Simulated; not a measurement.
# Gd2H4, PBEsol with spin-orbit coupling: a self-consistent calculation at fixed positions

Program: an electronic-structure code (development build), plane waves with its own PAW datasets. The cell is a known structure type with other elements put in, at an estimated volume. It was generated, and needn't be a real material.

## Input

Lengths are in Å, energies in eV and positions fractional. Keys for the starting density, mixing and convergence are left out.

```yaml
crystal:
  lattice:
    - [-2.05686395, 2.05686395, 2.52342101]
    - [2.05686395, -2.05686395, 2.52342101]
    - [4.11372789, 4.11372789, -5.04684202]
  atoms:
    - { symbol: Gd, position: [0.0, 0.0, 0.0], spin: 7, spin_axis: [0.53413, 0.53413, -0.65529] }
    - { symbol: Gd, position: [0.0, 0.0, 0.5], spin: -7, spin_axis: [0.53413, 0.53413, -0.65529] }
    - { symbol: H, position: [0.75, 0.25, 0.25] }
    - { symbol: H, position: [0.75, 0.25, 0.75] }
    - { symbol: H, position: [0.25, 0.75, 0.25] }
    - { symbol: H, position: [0.25, 0.75, 0.75] }
kpoints:
  mp_grid: { grid: [6, 6, 3], shift: [0.5, 0.5, 0.0] }
magnetization:
  noncollinear: true
  spin_orbit: true
scf:
  occupations: { method: fermi_dirac }
hamiltonian:
  pseudopotentials: { kind: paw_fr }
  xc: pbesol
basis:
  ecutwfc: 420
```

## Result

- Free energy: -18542.0737 eV per cell, -3090.3456 eV per atom (its zero depends on the PAW datasets)
- Energy extrapolated to zero smearing: -18542.0146 eV per cell
- Valence electrons: 40
- k-points at the start of the run: 33
- Spin: spinor wavefunctions
- Total spin moment of the cell: about (0.0, 0.0, 0.0) μB

Electrons near each atom are the smooth valence density's integral over a sphere (radii in Å: Gd 1.40, H 0.66). The spheres may overlap, only waves up to 11 Å⁻¹ are summed, and the values aren't ionic charges. The spin moments are the program's own, under a smooth weight round each atom that overlaps its neighbours', so an atom can show some of a neighbour's spin and they needn't add up to the total.

| Atom | Electrons | Spin moment (x, y, z), μB |
|---|---|---|
| Gd 1 | 15.62 | 0.30, 0.30, -6.57 |
| Gd 2 | 15.62 | -0.30, -0.30, 6.57 |
| H 3 | 0.63 | 0.00, 0.00, 0.00 |
| H 4 | 0.63 | 0.00, 0.00, 0.00 |
| H 5 | 0.63 | 0.00, 0.00, 0.00 |
| H 6 | 0.63 | 0.00, 0.00, 0.00 |

Long-wave Fourier components of the smooth valence density, as the integral over the cell of the density times exp(-iG·r), in electrons:

| h k l | d, Å | Re | Im |
|---|---|---|---|
| 0 1 0 | 3.189 | 21.8 | 0.00 |
| 0 1 -2 | 3.189 | 21.8 | 0.00 |
| 1 0 0 | 3.189 | 21.8 | 0.00 |
| 1 0 -2 | 3.189 | 21.8 | 0.00 |
| 1 -1 0 | 2.909 | 17.4 | 0.00 |
| 0 0 2 | 2.909 | 17.4 | 0.00 |
| 1 1 -2 | 2.523 | 15.2 | 0.00 |
| 1 -1 2 | 2.057 | 15.6 | 0.00 |
| 1 -1 -2 | 2.057 | 15.6 | 0.00 |
| 0 2 -2 | 1.906 | 13.8 | 0.00 |
| 2 0 -2 | 1.906 | 13.8 | 0.00 |
| 1 1 0 | 1.906 | 13.8 | 0.00 |
| 1 1 -4 | 1.906 | 13.8 | 0.00 |
| 1 -2 0 | 1.728 | 10.1 | 0.00 |

This state isn't known to be the ground state.
